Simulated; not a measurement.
# Te4Ti5, PBE: a self-consistent calculation at fixed positions

Program: an electronic-structure code (development build), plane waves with its own PAW datasets. The cell is a slab in vacuum. It was generated, and needn't be a real material.

## Input

Lengths are in Å, energies in eV and positions fractional. Keys for the starting density, mixing and convergence are left out.

```yaml
crystal:
  lattice:
    - [3.791229, 0.0, 0.0]
    - [1.661804, 7.085951, 0.0]
    - [0.0, 0.0, 23.81616807]
  atoms:
    - { symbol: Te, position: [0.116393, 0.759471, 0.44435364] }
    - { symbol: Te, position: [0.712535, 0.630208, 0.57592948] }
    - { symbol: Te, position: [0.421886, 0.196009, 0.53752489] }
    - { symbol: Te, position: [0.825973, 0.338374, 0.40514321] }
    - { symbol: Ti, position: [0.568093, 0.960748, 0.6430996] }
    - { symbol: Ti, position: [0.060885, 0.917481, 0.54766514] }
    - { symbol: Ti, position: [0.901285, 0.278424, 0.62190315] }
    - { symbol: Ti, position: [0.473201, 0.052918, 0.42970281] }
    - { symbol: Ti, position: [0.653458, 0.690259, 0.3569004] }
kpoints:
  mp_grid: { grid: [5, 3, 1], shift: [0.0, 0.0, 0.0] }
magnetization:
  spin_polarized: false
scf:
  occupations: { method: fermi_dirac }
  lower_state_search: "off"
hamiltonian:
  pseudopotentials: { kind: paw }
  xc: pbe
efield:
  axis: 3
  dipole_correction: true
  amplitude: -0.139
basis:
  ecutwfc: 420
```

## Result

- Free energy: -40416.9900 eV per cell, -4490.7767 eV per atom (its zero depends on the PAW datasets)
- Energy extrapolated to zero smearing: -40416.7415 eV per cell
- Valence electrons: 124
- k-points at the start of the run: 8
- Spin: not polarised

Electrons near each atom are the smooth valence density's integral over a sphere (radii in Å: Te 1.40, Ti 1.40). The spheres may overlap, only waves up to 11 Å⁻¹ are summed, and the values aren't ionic charges.

| Atom | Electrons |
|---|---|
| Te 1 | 14.22 |
| Te 2 | 14.21 |
| Te 3 | 14.27 |
| Te 4 | 14.15 |
| Ti 5 | 10.61 |
| Ti 6 | 10.91 |
| Ti 7 | 10.69 |
| Ti 8 | 10.75 |
| Ti 9 | 10.59 |

Long-wave Fourier components of the smooth valence density, as its integral over the cell times exp(-iG·r), in electrons:

| h k l | d, Å | Re | Im |
|---|---|---|---|
| 0 0 1 | 23.816 | -103 | 3.36 |
| 0 0 2 | 11.908 | 52.2 | -4.47 |
| 0 0 3 | 7.939 | 0.25 | 3.18 |
| 0 1 0 | 7.086 | 12.5 | 2.69 |
| 0 1 1 | 6.792 | -4.87 | 7.23 |
| 0 1 -1 | 6.792 | -17.6 | -10.4 |
| 0 1 2 | 6.089 | 1.50 | -10.2 |
| 0 1 -2 | 6.089 | 15.9 | 9.54 |
| 0 0 4 | 5.954 | -31.4 | -1.45 |
| 0 1 3 | 5.286 | -5.05 | 2.90 |
| 0 1 -3 | 5.286 | -9.53 | -1.57 |
| 0 0 5 | 4.763 | 36.0 | 1.69 |
| 0 1 4 | 4.559 | 11.3 | 8.90 |
| 0 1 -4 | 4.559 | 4.32 | -6.15 |

This state isn't known to be the ground state.
